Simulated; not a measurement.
# Si4O8, r2SCAN: a self-consistent calculation at fixed positions

Program: an electronic-structure code (development build), plane waves with its own PAW datasets. The cell matches entry 9005270 of the Crystallography Open Database, at 1.019 times its volume per atom.

## Input

Lengths are in Å, energies in eV and positions fractional. Keys for the starting density, mixing and convergence are left out.

```yaml
crystal:
  lattice:
    - [2.51920157, 4.3271702, 0.0]
    - [2.51920157, -4.3271702, 0.0]
    - [0.2181698, 0.0, -8.2655572]
  atoms:
    - { symbol: Si, position: [0.3837, 0.7691, 0.7892] }
    - { symbol: Si, position: [0.7691, 0.3837, 0.2892] }
    - { symbol: Si, position: [0.4365, 0.7181, 0.1648] }
    - { symbol: Si, position: [0.7181, 0.4365, 0.6648] }
    - { symbol: O, position: [0.0415, 0.5355, 0.7466] }
    - { symbol: O, position: [0.5355, 0.0415, 0.2466] }
    - { symbol: O, position: [0.6087, 0.6793, 0.6918] }
    - { symbol: O, position: [0.6793, 0.6087, 0.1918] }
    - { symbol: O, position: [0.4681, 0.1087, 0.7297] }
    - { symbol: O, position: [0.1087, 0.4681, 0.2297] }
    - { symbol: O, position: [0.7494, 0.4158, 0.4802] }
    - { symbol: O, position: [0.4158, 0.7494, 0.9802] }
kpoints:
  mp_grid: { grid: [4, 4, 2], shift: [0.0, 0.0, 0.0] }
magnetization:
  spin_polarized: false
scf:
  occupations: { method: gaussian, width: 0.0222 }
  lower_state_search: "off"
hamiltonian:
  pseudopotentials: { kind: paw }
  xc: r2scan
basis:
  ecutwfc: 500
```

## Result

- Free energy: -7119.8595 eV per cell, -593.3216 eV per atom (its zero depends on the PAW datasets)
- Energy extrapolated to zero smearing: -7119.8595 eV per cell
- Valence electrons: 64
- k-points at the start of the run: 14
- Spin: not polarised

Electrons near each atom are the smooth valence density's integral over a sphere (radii in Å: Si 1.40, O 0.95). The spheres may overlap, only waves up to 11 Å⁻¹ are summed, and the values aren't ionic charges.

| Atom | Electrons |
|---|---|
| Si 1 | 7.68 |
| Si 2 | 7.68 |
| Si 3 | 8.14 |
| Si 4 | 8.14 |
| O 5 | 6.07 |
| O 6 | 6.07 |
| O 7 | 6.05 |
| O 8 | 6.05 |
| O 9 | 6.06 |
| O 10 | 6.06 |
| O 11 | 6.10 |
| O 12 | 6.10 |

Long-wave Fourier components of the smooth valence density, as its integral over the cell times exp(-iG·r), in electrons:

| h k l | d, Å | Re | Im |
|---|---|---|---|
| 0 1 0 | 4.353 | -15.4 | 7.91 |
| 1 0 0 | 4.353 | -15.4 | 7.91 |
| 1 -1 0 | 4.327 | -16.6 | 0.00 |
| 0 0 2 | 4.133 | -23.0 | -9.00 |
| 0 1 1 | 3.888 | 0.52 | 10.7 |
| 1 0 1 | 3.888 | -0.52 | -10.7 |
| 1 -1 1 | 3.834 | 2.88 | 10.2 |
| 1 -1 -1 | 3.834 | -2.88 | 10.2 |
| 0 1 -1 | 3.816 | 6.82 | 7.57 |
| 1 0 -1 | 3.816 | -6.82 | -7.57 |
| 0 1 2 | 3.032 | 5.64 | 3.93 |
| 1 0 2 | 3.032 | 5.64 | 3.93 |
| 1 -1 2 | 2.989 | 5.37 | -5.11 |
| 1 -1 -2 | 2.989 | 5.37 | 5.11 |

This state isn't known to be the ground state.
